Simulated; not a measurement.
# Ni2, PBE: a self-consistent calculation at fixed positions

Program: an electronic-structure code (development build), plane waves with its own PAW datasets. The cell is a known structure type with other elements put in, then strained and with its atoms displaced. It was generated, and needn't be a real material.

## Input

Lengths are in Å, energies in eV and positions fractional. Keys for the starting density, mixing and convergence are left out.

```yaml
crystal:
  lattice:
    - [2.236731, 0.004612, -0.004793]
    - [-1.114372, 1.941637, -5.8e-05]
    - [-0.007735, -0.004573, 3.604831]
  atoms:
    - { symbol: Ni, position: [0.461091, 0.687678, 0.308042] }
    - { symbol: Ni, position: [0.660636, 0.370224, 0.784884] }
kpoints:
  mp_grid: { grid: [9, 9, 5], shift: [0.0, 0.0, 0.5] }
magnetization:
  spin_polarized: false
scf:
  occupations: { method: fermi_dirac }
  lower_state_search: "off"
hamiltonian:
  pseudopotentials: { kind: paw }
  xc: pbe
basis:
  ecutwfc: 420
```

## Result

- Free energy: -11676.9472 eV per cell, -5838.4736 eV per atom (its zero depends on the PAW datasets)
- Energy extrapolated to zero smearing: -11676.8858 eV per cell
- Valence electrons: 36
- k-points at the start of the run: 203
- Spin: not polarised

Electrons near each atom are the smooth valence density's integral over a sphere (radii in Å: Ni 1.38). The spheres may overlap, only waves up to 11 Å⁻¹ are summed, and the values aren't ionic charges.

| Atom | Electrons |
|---|---|
| Ni 1 | 19.42 |
| Ni 2 | 19.42 |

Long-wave Fourier components of the smooth valence density, as its integral over the cell times exp(-iG·r), in electrons:

| h k l | d, Å | Re | Im |
|---|---|---|---|
| 0 0 1 | 3.605 | -2.05 | 0.62 |
| 0 1 0 | 1.944 | -10.9 | 2.00 |
| 1 0 0 | 1.942 | -15.3 | 6.16 |
| 1 -1 0 | 1.935 | -1.05 | 0.21 |
| 0 0 2 | 1.802 | -15.7 | 10.4 |
| 1 0 -1 | 1.713 | 11.6 | -1.05 |
| 0 1 -1 | 1.713 | -14.3 | -1.58 |
| 0 1 1 | 1.709 | 14.1 | -7.22 |
| 1 -1 -1 | 1.707 | -17.8 | -1.63 |
| 1 0 1 | 1.706 | -7.39 | 5.91 |
| 1 -1 1 | 1.703 | 15.8 | -8.50 |
| 1 0 -2 | 1.324 | 9.21 | 1.88 |
| 0 1 -2 | 1.323 | 7.96 | 3.38 |
| 1 -1 -2 | 1.321 | 2.42 | 0.97 |

This state isn't known to be the ground state.
